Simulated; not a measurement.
# Sr2Ni2O6, PBE +U: a self-consistent calculation at fixed positions

Program: an electronic-structure code (development build), plane waves with its own PAW datasets. The cell is a known structure type with other elements put in, at an estimated volume. It was generated, and needn't be a real material.

## Input

Lengths are in Å, energies in eV and positions fractional. Keys for the starting density, mixing and convergence are left out.

```yaml
crystal:
  lattice:
    - [3.784115, 0.0, 0.0]
    - [0.0, 3.784115, 0.0]
    - [0.0, 0.0, 7.56823]
  atoms:
    - { symbol: Sr, position: [0.5, 0.5, 0.25], spin: 0.0 }
    - { symbol: Sr, position: [0.5, 0.5, 0.75], spin: 0.0 }
    - { symbol: Ni, position: [0.0, 0.0, 0.0], spin: 2.0 }
    - { symbol: Ni, position: [0.0, 0.0, 0.5], spin: 2.0 }
    - { symbol: O, position: [0.5, 0.0, 0.0], spin: 0.0 }
    - { symbol: O, position: [0.5, 0.0, 0.5], spin: 0.0 }
    - { symbol: O, position: [0.0, 0.5, 0.0], spin: 0.0 }
    - { symbol: O, position: [0.0, 0.5, 0.5], spin: 0.0 }
    - { symbol: O, position: [0.0, 0.0, 0.25], spin: 0.0 }
    - { symbol: O, position: [0.0, 0.0, 0.75], spin: 0.0 }
kpoints:
  mp_grid: { grid: [5, 5, 3], shift: [0.0, 0.0, 0.5] }
magnetization:
  spin_polarized: true
scf:
  occupations: { method: gaussian, width: 0.0162 }
hamiltonian:
  pseudopotentials: { kind: paw }
  xc: pbe
  hubbard:
    projectors: all-electron-ortho-atomic
    sites: [{ species: Ni, l: d, u_eff: 4.1 }]
    double_counting: amf
basis:
  ecutwfc: 420
```

## Result

- Free energy: -22174.5008 eV per cell, -2217.4501 eV per atom (its zero depends on the PAW datasets)
- Energy extrapolated to zero smearing: -22174.5007 eV per cell
- Valence electrons: 92
- k-points at the start of the run: 12
- Spin: collinear
- Total spin moment of the cell: about 0.0 μB

Electrons near each atom are the smooth valence density's integral over a sphere (radii in Å: Sr 1.40, Ni 1.38, O 0.95). The spheres may overlap, only waves up to 11 Å⁻¹ are summed, and the values aren't ionic charges. The spin moments are the program's own, from other spheres that don't overlap.

| Atom | Electrons | Spin moment, μB |
|---|---|---|
| Sr 1 | 8.12 | 0.00 |
| Sr 2 | 8.12 | 0.00 |
| Ni 3 | 18.77 | 0.80 |
| Ni 4 | 18.77 | 0.80 |
| O 5 | 5.65 | -0.26 |
| O 6 | 5.65 | -0.26 |
| O 7 | 5.65 | -0.26 |
| O 8 | 5.65 | -0.26 |
| O 9 | 5.65 | -0.24 |
| O 10 | 5.65 | -0.24 |

Long-wave Fourier components of the smooth valence density, as the integral over the cell of the density times exp(-iG·r), in electrons:

| h k l | d, Å | Re | Im |
|---|---|---|---|
| 0 0 2 | 3.784 | 27.4 | 0.00 |
| 0 1 0 | 3.784 | 27.4 | 0.00 |
| 1 0 0 | 3.784 | 27.4 | 0.00 |
| 0 1 2 | 2.676 | 24.9 | 0.00 |
| 0 1 -2 | 2.676 | 24.9 | 0.00 |
| 1 0 2 | 2.676 | 24.9 | 0.00 |
| 1 0 -2 | 2.676 | 24.9 | 0.00 |
| 1 1 0 | 2.676 | 24.9 | 0.00 |
| 1 -1 0 | 2.676 | 24.9 | 0.00 |
| 1 1 2 | 2.185 | -3.66 | 0.00 |
| 1 1 -2 | 2.185 | -3.66 | 0.00 |
| 1 -1 2 | 2.185 | -3.66 | 0.00 |
| 1 -1 -2 | 2.185 | -3.66 | 0.00 |
| 0 0 4 | 1.892 | 40.3 | 0.00 |

This state isn't known to be the ground state.
